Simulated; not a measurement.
# Tl2Se4In2, PBE with spin-orbit coupling: a self-consistent calculation at fixed positions

Program: an electronic-structure code (development build), plane waves with its own PAW datasets. The cell is a known structure type with other elements put in, at an estimated volume. It was generated, and needn't be a real material.

## Input

Lengths are in Å, energies in eV and positions fractional. Keys for the starting density, mixing and convergence are left out.

```yaml
crystal:
  lattice:
    - [3.950724, 0.0, 0.0]
    - [-1.975362, 3.421431, 0.0]
    - [0.0, 0.0, 15.460709]
  atoms:
    - { symbol: Tl, position: [0.3333, 0.6667, 0.5] }
    - { symbol: Se, position: [0.0, 0.0, 0.333] }
    - { symbol: Se, position: [0.0, 0.0, 0.667] }
    - { symbol: Se, position: [0.3333, 0.6667, 0.167] }
    - { symbol: Se, position: [0.3334, 0.6667, 0.833] }
    - { symbol: Tl, position: [0.0, 0.0, 0.0] }
    - { symbol: In, position: [0.6667, 0.3333, 0.25] }
    - { symbol: In, position: [0.6666, 0.3333, 0.75] }
kpoints:
  mp_grid: { grid: [5, 5, 2], shift: [0.0, 0.0, 0.5] }
magnetization:
  noncollinear: true
  spin_orbit: true
scf:
  occupations: { method: gaussian, width: 0.1039 }
hamiltonian:
  pseudopotentials: { kind: paw_fr }
  xc: pbe
basis:
  ecutwfc: 420
```

## Result

- Free energy: -56038.6313 eV per cell, -7004.8289 eV per atom (its zero depends on the PAW datasets)
- Energy extrapolated to zero smearing: -56038.6313 eV per cell
- Valence electrons: 116
- k-points at the start of the run: 25
- Spin: spinor wavefunctions, with every site's spin moment under 0.01 μB

Electrons near each atom are the smooth valence density's integral over a sphere (radii in Å: Tl 1.40, Se 1.40, In 1.40). The spheres may overlap, only waves up to 11 Å⁻¹ are summed, and the values aren't ionic charges.

| Atom | Electrons |
|---|---|
| Tl 1 | 11.14 |
| Se 2 | 15.11 |
| Se 3 | 15.11 |
| Se 4 | 15.11 |
| Se 5 | 15.11 |
| Tl 6 | 11.13 |
| In 7 | 11.65 |
| In 8 | 11.65 |

Long-wave Fourier components of the smooth valence density, as the integral over the cell of the density times exp(-iG·r), in electrons:

| h k l | d, Å | Re | Im |
|---|---|---|---|
| 0 0 2 | 7.730 | -30.5 | 0.00 |
| 0 0 4 | 3.865 | 10.5 | 0.00 |
| 0 1 0 | 3.421 | 7.42 | 12.8 |
| 1 0 0 | 3.421 | 7.42 | -12.8 |
| 1 -1 0 | 3.421 | 7.41 | 12.8 |
| 0 1 1 | 3.341 | -5.97 | 3.44 |
| 0 1 -1 | 3.341 | -5.97 | 3.44 |
| 1 0 1 | 3.341 | -5.97 | -3.45 |
| 1 0 -1 | 3.341 | -5.97 | -3.43 |
| 1 -1 1 | 3.341 | -5.97 | 3.46 |
| 1 -1 -1 | 3.341 | -5.96 | 3.44 |
| 0 1 2 | 3.129 | 5.78 | 10.0 |
| 0 1 -2 | 3.129 | 5.78 | 10.0 |
| 1 0 2 | 3.129 | 5.78 | -10.0 |

This state isn't known to be the ground state.
